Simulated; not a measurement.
# FeMg, a composed functional: a self-consistent calculation at fixed positions

Program: an electronic-structure code (development build), plane waves with its own PAW datasets. The cell is a known structure type with other elements put in, then strained and with its atoms displaced. It was generated, and needn't be a real material.

## Input

Lengths are in Å, energies in eV and positions fractional. Keys for the starting density, mixing and convergence are left out.

```yaml
crystal:
  lattice:
    - [2.905213, -0.01117, 0.002462]
    - [-0.01117, 2.949639, 0.025272]
    - [0.002462, 0.025272, 2.885388]
  atoms:
    - { symbol: Fe, position: [0.46753, 0.509901, 0.517558], spin: 4.0 }
    - { symbol: Mg, position: [0.010633, 0.990812, 0.98755], spin: 0.0 }
kpoints:
  mp_grid: { grid: [6, 6, 6], shift: [0, 0, 0] }
magnetization:
  spin_polarized: true
scf:
  occupations: { method: fermi_dirac, width: 0.016 }
hamiltonian:
  pseudopotentials: { kind: paw }
  xc:
    exchange: pbe
    correlation: pbe
    exx: { coeff: 0.192, omega: 0.32 }
basis:
  ecutwfc: 420
```

## Result

- Free energy: -6401.8973 eV per cell, -3200.9487 eV per atom (its zero depends on the PAW datasets)
- Energy extrapolated to zero smearing: -6401.8971 eV per cell
- Valence electrons: 26
- k-points at the start of the run: 112
- Spin: collinear
- Total spin moment of the cell: about 2.5 μB

Electrons near each atom are the smooth valence density's integral over a sphere (radii in Å: Fe 1.40, Mg 1.40). The spheres may overlap, only waves up to 11 Å⁻¹ are summed, and the values aren't ionic charges. The spin moments are the program's own, from other spheres that don't overlap.

| Atom | Electrons | Spin moment, μB |
|---|---|---|
| Fe 1 | 15.75 | 2.64 |
| Mg 2 | 9.74 | -0.07 |

Long-wave Fourier components of the smooth valence density, as its integral over the cell times exp(-iG·r), in electrons:

| h k l | d, Å | Re | Im |
|---|---|---|---|
| 0 1 0 | 2.949 | -4.22 | 1.12 |
| 1 0 0 | 2.905 | -3.95 | -2.76 |
| 0 0 1 | 2.885 | -4.12 | 1.79 |
| 0 1 1 | 2.080 | 14.4 | -0.70 |
| 1 -1 0 | 2.078 | 14.2 | 1.56 |
| 1 1 0 | 2.062 | 14.4 | 1.16 |
| 1 0 1 | 2.049 | 14.4 | 0.87 |
| 1 0 -1 | 2.045 | 13.9 | 1.81 |
| 0 1 -1 | 2.045 | 14.3 | 0.29 |
| 1 -1 -1 | 1.695 | -1.51 | -3.59 |
| 1 1 1 | 1.688 | -1.89 | 0.13 |
| 1 -1 1 | 1.677 | -1.78 | -1.30 |
| 1 1 -1 | 1.667 | -1.62 | -2.14 |
| 0 2 0 | 1.475 | 10.3 | -0.21 |

This state isn't known to be the ground state.
